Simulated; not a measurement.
# ZrBr2, a composed functional: a self-consistent calculation at fixed positions

Program: an electronic-structure code (development build), plane waves with its own PAW datasets. The cell is a known structure type with other elements put in, at an estimated volume. It was generated, and needn't be a real material.

## Input

Lengths are in Å, energies in eV and positions fractional. Keys for the starting density, mixing and convergence are left out.

```yaml
crystal:
  lattice:
    - [0.015281, -1.992697, 3.232747]
    - [1.090011, -1.668218, -3.232747]
    - [5.525404, 1.668218, 3.232747]
  atoms:
    - { symbol: Zr, position: [0.0, 0.0, 0.0] }
    - { symbol: Br, position: [0.75, 0.25, 0.75] }
    - { symbol: Br, position: [0.25, 0.75, 0.25] }
kpoints:
  mp_grid: { grid: [3, 3, 2], shift: [0, 0, 0] }
magnetization:
  spin_polarized: false
scf:
  occupations: { method: fermi_dirac }
hamiltonian:
  pseudopotentials: { kind: paw }
  xc:
    exchange: hjs_pbesol
    correlation: pbesol
    exx: { coeff: 0.207, omega: 0.272 }
basis:
  ecutwfc: 420
```

## Result

The hybrid ran on the mesh above. Its free energy and density were then corrected to a 6×6×3 mesh, by adding the change that a PBEsol run showed between the two meshes.

- Free energy: -9644.2129 eV per cell, -3214.7376 eV per atom (its zero depends on the PAW datasets)
- Valence electrons: 26
- k-points at the start of the run: 8
- Spin: not polarised

Electrons near each atom are the smooth valence density's integral over a sphere (radii in Å: Zr 1.40, Br 1.40). The spheres may overlap, only waves up to 11 Å⁻¹ are summed, and the values aren't ionic charges.

| Atom | Electrons |
|---|---|
| Zr 1 | 10.08 |
| Br 2 | 6.22 |
| Br 3 | 6.22 |

Long-wave Fourier components of the smooth valence density, as the integral over the cell of the density times exp(-iG·r), in electrons:

| h k l | d, Å | Re | Im |
|---|---|---|---|
| 0 0 1 | 6.240 | 9.85 | 0.00 |
| 1 0 0 | 3.253 | 6.45 | 0.00 |
| 0 1 0 | 3.253 | 6.45 | 0.00 |
| 1 -1 1 | 3.233 | 6.40 | 0.00 |
| 0 0 2 | 3.120 | 0.07 | 0.00 |
| 0 1 -1 | 3.116 | 0.09 | 0.00 |
| 1 0 1 | 3.116 | 0.09 | 0.00 |
| 1 -1 0 | 3.095 | 0.11 | 0.00 |
| 0 1 1 | 2.698 | 9.67 | 0.00 |
| 1 0 -1 | 2.698 | 9.67 | 0.00 |
| 1 -1 2 | 2.689 | 9.60 | 0.00 |
| 1 0 2 | 2.478 | 4.55 | 0.00 |
| 0 1 -2 | 2.478 | 4.55 | 0.00 |
| 1 -1 -1 | 2.466 | 4.52 | 0.00 |

This state isn't known to be the ground state.
